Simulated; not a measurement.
# LaBRe2Ru2, PBE: a self-consistent calculation at fixed positions

Program: an electronic-structure code (development build), plane waves with its own PAW datasets. The cell is a known structure type with other elements put in, at an estimated volume. It was generated, and needn't be a real material.

## Input

Lengths are in Å, energies in eV and positions fractional. Keys for the starting density, mixing and convergence are left out.

```yaml
crystal:
  lattice:
    - [4.16357238, 0.0, 0.0]
    - [0.0, 4.16357238, 0.0]
    - [0.0, 0.0, 5.59820182]
  atoms:
    - { symbol: La, position: [0.0, 0.0, 0.5] }
    - { symbol: B, position: [0.0, 0.0, 0.0] }
    - { symbol: Re, position: [0.5, 0.5, 0.2537], spin: 2, spin_axis: [-0.56206, 0.45292, -0.69207] }
    - { symbol: Re, position: [0.5, 0.5, 0.7463], spin: 2, spin_axis: [0.09287, 0.07898, 0.99254] }
    - { symbol: Ru, position: [0.0, 0.5, 0.0], spin: 2, spin_axis: [0.67369, -0.7363, 0.06326] }
    - { symbol: Ru, position: [0.5, 0.0, 0.0], spin: 2, spin_axis: [0.03184, -0.97871, -0.20275] }
kpoints:
  mp_grid: { grid: [4, 4, 3], shift: [0.0, 0.0, 0.5] }
magnetization:
  noncollinear: true
  spin_orbit: false
scf:
  occupations: { method: fermi_dirac, width: 0.0473 }
hamiltonian:
  pseudopotentials: { kind: paw }
  xc: pbe
basis:
  ecutwfc: 420
```

## Result

- Free energy: -39896.5426 eV per cell, -6649.4238 eV per atom (its zero depends on the PAW datasets)
- Energy extrapolated to zero smearing: -39896.5145 eV per cell
- Valence electrons: 76
- k-points at the start of the run: 27
- Spin: spinor wavefunctions, with every site's spin moment under 0.01 μB

Electrons near each atom are the smooth valence density's integral over a sphere (radii in Å: La 1.40, B 1.15, Re 1.40, Ru 1.40). The spheres may overlap, only waves up to 11 Å⁻¹ are summed, and the values aren't ionic charges.

| Atom | Electrons |
|---|---|
| La 1 | 8.31 |
| B 2 | 3.23 |
| Re 3 | 13.86 |
| Re 4 | 13.86 |
| Ru 5 | 15.78 |
| Ru 6 | 15.78 |

Long-wave Fourier components of the smooth valence density, as its integral over the cell times exp(-iG·r), in electrons:

| h k l | d, Å | Re | Im |
|---|---|---|---|
| 0 0 1 | 5.598 | 21.1 | 0.00 |
| 0 1 0 | 4.164 | -13.3 | 0.00 |
| 1 0 0 | 4.164 | -13.3 | 0.00 |
| 0 1 1 | 3.341 | -2.69 | 0.00 |
| 0 1 -1 | 3.341 | -2.69 | 0.00 |
| 1 0 1 | 3.341 | -2.69 | 0.00 |
| 1 0 -1 | 3.341 | -2.69 | 0.00 |
| 1 1 0 | 2.944 | 2.30 | 0.00 |
| 1 -1 0 | 2.944 | 2.30 | 0.00 |
| 0 0 2 | 2.799 | 7.61 | 0.00 |
| 1 1 1 | 2.606 | -19.0 | 0.00 |
| 1 1 -1 | 2.606 | -19.0 | 0.00 |
| 1 -1 1 | 2.606 | -19.0 | 0.00 |
| 1 -1 -1 | 2.606 | -19.0 | 0.00 |

A later search on this cell and these settings reached a state 5.9 meV per atom lower, so the state above isn't the ground state.
